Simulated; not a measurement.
# F8Cs2As2S, a composed functional: a self-consistent calculation at fixed positions

Program: an electronic-structure code (development build), plane waves with its own PAW datasets. The cell is a crystal's, with a point defect. It was generated, and needn't be a real material.

## Input

Lengths are in Å, energies in eV and positions fractional. Keys for the starting density, mixing and convergence are left out.

```yaml
crystal:
  lattice:
    - [6.747777, 0.022607, 0.084359]
    - [0.016698, 5.023961, -0.060069]
    - [-3.142145, -0.107994, 8.007601]
  atoms:
    - { symbol: F, position: [0.559805, 0.956567, 0.708471] }
    - { symbol: F, position: [0.451165, 0.433891, 0.301466] }
    - { symbol: Cs, position: [0.083909, 0.792092, 0.784354] }
    - { symbol: Cs, position: [0.910414, 0.29345, 0.21739] }
    - { symbol: F, position: [0.484983, 0.353967, 0.863015] }
    - { symbol: F, position: [0.484768, 0.877501, 0.123069] }
    - { symbol: As, position: [0.551741, 0.295485, 0.69269] }
    - { symbol: As, position: [0.464275, 0.798487, 0.299896] }
    - { symbol: F, position: [0.839162, 0.305866, 0.832586] }
    - { symbol: F, position: [0.14774, 0.832996, 0.170455] }
    - { symbol: F, position: [0.226649, 0.291373, 0.582013] }
    - { symbol: F, position: [0.763511, 0.783857, 0.410145] }
    - { symbol: S, position: [0.664475, 0.769073, 0.93215] }
kpoints:
  mp_grid: { grid: [3, 4, 3], shift: [0.5, 0.0, 0.5] }
magnetization:
  spin_polarized: false
scf:
  occupations: { method: fermi_dirac }
  lower_state_search: "off"
hamiltonian:
  pseudopotentials: { kind: paw }
  xc: { exchange: { b88: 0.45, rpw86: 0.55 }, correlation: lyp }
basis:
  ecutwfc: 420
```

## Result

- Free energy: -28595.4054 eV per cell, -2199.6466 eV per atom (its zero depends on the PAW datasets)
- Energy extrapolated to zero smearing: -28595.3044 eV per cell
- Valence electrons: 110
- k-points at the start of the run: 19
- Spin: not polarised

Electrons near each atom are the smooth valence density's integral over a sphere (radii in Å: F 0.96, Cs 1.40, As 1.40, S 1.32). The spheres may overlap, only waves up to 11 Å⁻¹ are summed, and the values aren't ionic charges.

| Atom | Electrons |
|---|---|
| F 1 | 6.79 |
| F 2 | 6.70 |
| Cs 3 | 6.67 |
| Cs 4 | 6.67 |
| F 5 | 6.80 |
| F 6 | 6.84 |
| As 7 | 15.40 |
| As 8 | 15.29 |
| F 9 | 6.72 |
| F 10 | 6.68 |
| F 11 | 6.66 |
| F 12 | 6.70 |
| S 13 | 5.04 |

Long-wave Fourier components of the smooth valence density, as its integral over the cell times exp(-iG·r), in electrons:

| h k l | d, Å | Re | Im |
|---|---|---|---|
| 0 0 1 | 8.044 | -0.86 | 2.08 |
| 1 0 0 | 6.312 | -32.8 | 5.13 |
| 1 0 -1 | 6.129 | 14.1 | 3.83 |
| 0 1 0 | 5.023 | 2.38 | 2.43 |
| 0 1 -1 | 4.308 | -26.6 | 9.03 |
| 1 0 1 | 4.285 | -4.21 | 1.38 |
| 0 1 1 | 4.215 | 31.2 | -0.57 |
| 1 0 -2 | 4.115 | 29.6 | 2.61 |
| 0 0 2 | 4.022 | -35.2 | 3.19 |
| 1 -1 0 | 3.935 | -3.85 | 0.36 |
| 1 1 0 | 3.926 | 2.56 | -1.06 |
| 1 1 -1 | 3.916 | 34.8 | -7.37 |
| 1 -1 -1 | 3.855 | -32.9 | -4.06 |
| 2 0 -1 | 3.371 | -10.3 | 2.58 |

This state isn't known to be the ground state.
